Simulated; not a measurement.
# SePb, a composed functional: a self-consistent calculation at fixed positions

Program: an electronic-structure code (development build), plane waves with its own PAW datasets. The cell is a known structure type with other elements put in, then strained and with its atoms displaced. It was generated, and needn't be a real material.

## Input

Lengths are in Å, energies in eV and positions fractional. Keys for the starting density, mixing and convergence are left out.

```yaml
crystal:
  lattice:
    - [0.022363, 2.996829, 3.014681]
    - [3.034325, -0.009132, 3.046176]
    - [3.015304, 3.009304, 0.009889]
  atoms:
    - { symbol: Se, position: [0.536096, 0.452681, 0.480777] }
    - { symbol: Pb, position: [0.013715, 0.902235, 0.057865] }
kpoints:
  mp_grid: { grid: [5, 5, 5], shift: [0.0, 0.5, 0.0] }
magnetization:
  spin_polarized: false
scf:
  occupations: { method: fermi_dirac, width: 0.0752 }
  lower_state_search: "off"
hamiltonian:
  pseudopotentials: { kind: paw }
  xc: { exchange: { b88: 0.46, slater: 0.54 }, correlation: pbe }
basis:
  ecutwfc: 420
```

## Result

- Free energy: -17118.1647 eV per cell, -8559.0823 eV per atom (its zero depends on the PAW datasets)
- Energy extrapolated to zero smearing: -17118.1646 eV per cell
- Valence electrons: 30
- k-points at the start of the run: 63
- Spin: not polarised

Electrons near each atom are the smooth valence density's integral over a sphere (radii in Å: Se 1.40, Pb 1.40). The spheres may overlap, only waves up to 11 Å⁻¹ are summed, and the values aren't ionic charges.

| Atom | Electrons |
|---|---|
| Se 1 | 14.98 |
| Pb 2 | 11.93 |

Long-wave Fourier components of the smooth valence density, as its integral over the cell times exp(-iG·r), in electrons:

| h k l | d, Å | Re | Im |
|---|---|---|---|
| 0 1 0 | 3.505 | -4.39 | 1.45 |
| 1 1 1 | 3.491 | -3.25 | -0.86 |
| 0 0 1 | 3.476 | -3.80 | -4.45 |
| 1 0 0 | 3.457 | -3.08 | 1.92 |
| 1 1 0 | 3.025 | 17.4 | 4.52 |
| 0 1 1 | 3.013 | 17.2 | 6.30 |
| 1 0 1 | 3.008 | 17.6 | -4.37 |
| 1 2 1 | 2.150 | 10.8 | 7.29 |
| 0 1 -1 | 2.141 | 10.8 | 5.42 |
| 1 1 2 | 2.130 | 12.5 | 1.60 |
| 1 -1 0 | 2.127 | 10.8 | -7.18 |
| 2 1 1 | 2.125 | 12.9 | 0.08 |
| 1 0 -1 | 2.120 | 12.3 | -1.51 |
| 1 2 0 | 1.833 | -5.09 | 0.75 |

This state isn't known to be the ground state.
